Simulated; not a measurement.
# CrK3S8, a composed functional: a self-consistent calculation at fixed positions

Program: an electronic-structure code (development build), plane waves with its own PAW datasets. The cell is a known structure type with other elements put in, at an estimated volume. It was generated, and needn't be a real material.

## Input

Lengths are in Å, energies in eV and positions fractional. Keys for the starting density, mixing and convergence are left out.

```yaml
crystal:
  lattice:
    - [-3.82987, 3.82987, 4.333119]
    - [3.82987, -3.82987, 4.333119]
    - [3.82987, 3.82987, -4.333119]
  atoms:
    - { symbol: Cr, position: [0.0, 0.0, 0.0] }
    - { symbol: K, position: [0.5, 0.5, 0.0] }
    - { symbol: K, position: [0.75, 0.25, 0.5] }
    - { symbol: K, position: [0.25, 0.75, 0.5] }
    - { symbol: S, position: [0.31733, 0.31733, 0.26966] }
    - { symbol: S, position: [0.68267, 0.95233, 0.0] }
    - { symbol: S, position: [0.04767, 0.04767, 0.73034] }
    - { symbol: S, position: [0.95233, 0.68267, 0.0] }
    - { symbol: S, position: [0.21971, 0.21971, 0.41322] }
    - { symbol: S, position: [0.78029, 0.19351, 0.0] }
    - { symbol: S, position: [0.80649, 0.80649, 0.58678] }
    - { symbol: S, position: [0.19351, 0.78029, 0.0] }
kpoints:
  mp_grid: { grid: [3, 3, 4], shift: [0.0, 0.0, 0.5] }
magnetization:
  spin_polarized: false
scf:
  occupations: { method: fermi_dirac }
  lower_state_search: "off"
hamiltonian:
  pseudopotentials: { kind: paw }
  xc: { exchange: { b88: 0.67, rpbe: 0.33 }, correlation: pbe }
basis:
  ecutwfc: 420
```

## Result

- Free energy: -15249.7401 eV per cell, -1270.8117 eV per atom (its zero depends on the PAW datasets)
- Energy extrapolated to zero smearing: -15249.6479 eV per cell
- Valence electrons: 89
- k-points at the start of the run: 12
- Spin: not polarised

Electrons near each atom are the smooth valence density's integral over a sphere (radii in Å: Cr 1.40, K 1.40, S 1.32). The spheres may overlap, only waves up to 11 Å⁻¹ are summed, and the values aren't ionic charges.

| Atom | Electrons |
|---|---|
| Cr 1 | 15.08 |
| K 2 | 7.86 |
| K 3 | 7.88 |
| K 4 | 7.88 |
| S 5 | 6.32 |
| S 6 | 6.32 |
| S 7 | 6.32 |
| S 8 | 6.32 |
| S 9 | 6.23 |
| S 10 | 6.23 |
| S 11 | 6.23 |
| S 12 | 6.23 |

Long-wave Fourier components of the smooth valence density, as its integral over the cell times exp(-iG·r), in electrons:

| h k l | d, Å | Re | Im |
|---|---|---|---|
| 0 1 0 | 5.739 | 15.4 | 0.00 |
| 0 1 -1 | 5.739 | 15.4 | 0.00 |
| 1 0 0 | 5.739 | 15.4 | 0.00 |
| 1 0 -1 | 5.739 | 15.4 | 0.00 |
| 0 0 1 | 5.416 | 14.4 | 0.00 |
| 1 -1 0 | 5.416 | 14.4 | 0.00 |
| 1 1 -1 | 4.333 | 10.1 | 0.00 |
| 1 -1 1 | 3.830 | 14.8 | 0.00 |
| 1 -1 -1 | 3.830 | 14.8 | 0.00 |
| 0 2 -1 | 3.384 | 24.1 | -7.10 |
| 1 1 0 | 3.384 | 24.1 | 7.10 |
| 1 1 -2 | 3.384 | 24.1 | 7.10 |
| 2 0 -1 | 3.384 | 24.1 | -7.10 |
| 0 1 -2 | 3.186 | 1.48 | 8.37 |

This state isn't known to be the ground state.
